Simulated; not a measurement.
# O6ReSr2Dy, r2SCAN: a self-consistent calculation at fixed positions

Program: an electronic-structure code (development build), plane waves with its own PAW datasets. The cell is a crystal's, with a point defect. It was generated, and needn't be a real material.

## Input

Lengths are in Å, energies in eV and positions fractional. Keys for the starting density, mixing and convergence are left out.

```yaml
crystal:
  lattice:
    - [-0.042942, 4.284531, 4.263963]
    - [4.021214, 0.076892, 4.144128]
    - [4.038549, 4.182032, 0.059557]
  atoms:
    - { symbol: O, position: [0.753555, 0.255447, 0.243509] }
    - { symbol: O, position: [0.244409, 0.757344, 0.249954] }
    - { symbol: O, position: [0.257705, 0.742089, 0.759496] }
    - { symbol: O, position: [0.75794, 0.248193, 0.744609] }
    - { symbol: O, position: [0.244781, 0.265805, 0.748616] }
    - { symbol: O, position: [0.751657, 0.741061, 0.258801] }
    - { symbol: Re, position: [0.253947, 0.250477, 0.245804] }
    - { symbol: Sr, position: [0.749908, 0.741193, 0.767284] }
    - { symbol: Sr, position: [0.99052, 0.996462, 0.010871] }
    - { symbol: Dy, position: [0.497767, 0.49956, 0.500684] }
kpoints:
  mp_grid: { grid: [4, 4, 4], shift: [0.0, 0.0, 0.0] }
magnetization:
  spin_polarized: false
scf:
  occupations: { method: fermi_dirac }
  lower_state_search: standard
hamiltonian:
  pseudopotentials: { kind: paw }
  xc: r2scan
basis:
  ecutwfc: 500
```

## Result

- Free energy: -32009.4403 eV per cell, -3200.9440 eV per atom (its zero depends on the PAW datasets)
- Energy extrapolated to zero smearing: -32009.2704 eV per cell
- Valence electrons: 91
- k-points at the start of the run: 36
- Spin: not polarised

Electrons near each atom are the smooth valence density's integral over a sphere (radii in Å: O 0.95, Re 1.40, Sr 1.40, Dy 1.40). The spheres may overlap, only waves up to 11 Å⁻¹ are summed, and the values aren't ionic charges.

| Atom | Electrons |
|---|---|
| O 1 | 5.69 |
| O 2 | 5.64 |
| O 3 | 5.65 |
| O 4 | 5.63 |
| O 5 | 5.63 |
| O 6 | 5.66 |
| Re 7 | 12.72 |
| Sr 8 | 7.94 |
| Sr 9 | 9.20 |
| Dy 10 | 18.74 |

Long-wave Fourier components of the smooth valence density, as the integral over the cell of the density times exp(-iG·r), in electrons:

| h k l | d, Å | Re | Im |
|---|---|---|---|
| 1 0 0 | 4.879 | -8.71 | -4.23 |
| 1 1 1 | 4.811 | -9.37 | 4.33 |
| 0 0 1 | 4.725 | -7.87 | -4.87 |
| 0 1 0 | 4.698 | -10.3 | -4.31 |
| 1 0 1 | 4.192 | 15.4 | 0.06 |
| 1 1 0 | 4.171 | 15.4 | 0.28 |
| 0 1 1 | 4.051 | 15.3 | -0.69 |
| 2 1 1 | 3.022 | 21.1 | -0.08 |
| 1 0 -1 | 2.927 | 20.4 | 0.59 |
| 1 -1 0 | 2.921 | 20.4 | 0.47 |
| 1 1 2 | 2.905 | 20.2 | -0.83 |
| 0 1 -1 | 2.895 | 20.1 | 1.43 |
| 1 2 1 | 2.885 | 20.2 | 0.86 |
| 2 0 1 | 2.556 | -8.03 | 3.11 |

This state isn't known to be the ground state. Spin polarisation was switched off, and a magnetic state may lie much lower.
